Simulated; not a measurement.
# Ni2TaGaH2Ir6, a composed functional: a self-consistent calculation at fixed positions

Program: an electronic-structure code (development build), plane waves with its own PAW datasets. The cell is a stack of two films. It was generated, and needn't be a real material.

## Input

Lengths are in Å, energies in eV and positions fractional. Keys for the starting density, mixing and convergence are left out.

```yaml
crystal:
  lattice:
    - [4.283855, 0.027881, 0.028947]
    - [2.166072, 3.620766, -0.002741]
    - [0.058014, -0.039838, 8.357672]
  atoms:
    - { symbol: Ni, position: [0.841254, 0.224726, 0.260319] }
    - { symbol: Ni, position: [0.24717, 0.529574, 0.046371] }
    - { symbol: Ta, position: [0.223931, 0.581692, 0.346904] }
    - { symbol: Ga, position: [0.524067, 0.938266, 0.153656] }
    - { symbol: H, position: [0.757568, 0.959338, 0.786796] }
    - { symbol: H, position: [0.097746, 0.23174, 0.560901] }
    - { symbol: Ir, position: [0.227234, 0.441919, 0.78329] }
    - { symbol: Ir, position: [0.523044, 0.328142, 0.572828] }
    - { symbol: Ir, position: [0.697863, 0.449789, 0.816972] }
    - { symbol: Ir, position: [0.549706, 0.764379, 0.568285] }
    - { symbol: Ir, position: [0.238935, 0.89467, 0.811014] }
    - { symbol: Ir, position: [0.992753, 0.75303, 0.561963] }
kpoints:
  mp_grid: { grid: [5, 5, 2], shift: [0.0, 0.5, 0.5] }
magnetization:
  spin_polarized: false
scf:
  occupations: { method: methfessel_paxton, width: 0.022 }
  lower_state_search: "off"
hamiltonian:
  pseudopotentials: { kind: paw }
  xc:
    exchange: { pbe: { weight: 1.0, kappa: 0.48, mu: 0.152 } }
    correlation: { pbe: { weight: 1.0, beta: 0.0801 } }
basis:
  ecutwfc: 420
```

## Result

- Free energy: -96029.0008 eV per cell, -8002.4167 eV per atom (its zero depends on the PAW datasets)
- Energy extrapolated to zero smearing: -96029.0006 eV per cell
- Valence electrons: 166
- k-points at the start of the run: 25
- Spin: not polarised

Electrons near each atom are the smooth valence density's integral over a sphere (radii in Å: Ni 1.38, Ta 1.40, Ga 1.40, H 0.66, Ir 1.40). The spheres may overlap, only waves up to 11 Å⁻¹ are summed, and the values aren't ionic charges.

| Atom | Electrons |
|---|---|
| Ni 1 | 17.91 |
| Ni 2 | 18.13 |
| Ta 3 | 12.88 |
| Ga 4 | 12.19 |
| H 5 | 0.66 |
| H 6 | 0.64 |
| Ir 7 | 19.72 |
| Ir 8 | 20.07 |
| Ir 9 | 19.11 |
| Ir 10 | 19.76 |
| Ir 11 | 19.42 |
| Ir 12 | 20.21 |

Long-wave Fourier components of the smooth valence density, as its integral over the cell times exp(-iG·r), in electrons:

| h k l | d, Å | Re | Im |
|---|---|---|---|
| 0 0 1 | 8.357 | -12.4 | 23.1 |
| 0 0 2 | 4.178 | -13.4 | -13.3 |
| 1 1 0 | 3.704 | 20.0 | 16.7 |
| 1 0 0 | 3.662 | -12.0 | -14.9 |
| 0 1 0 | 3.607 | -26.1 | 7.64 |
| 1 1 1 | 3.396 | 1.74 | -4.27 |
| 1 1 -1 | 3.378 | -6.62 | -4.53 |
| 1 0 1 | 3.374 | 13.0 | -22.8 |
| 1 0 -1 | 3.333 | -10.1 | -9.12 |
| 0 1 -1 | 3.323 | 6.71 | 5.85 |
| 0 1 1 | 3.300 | -15.3 | -19.8 |
| 0 0 3 | 2.786 | -22.9 | 11.4 |
| 1 1 2 | 2.782 | 1.71 | 37.5 |
| 1 0 2 | 2.777 | -3.45 | 6.64 |

This state isn't known to be the ground state.
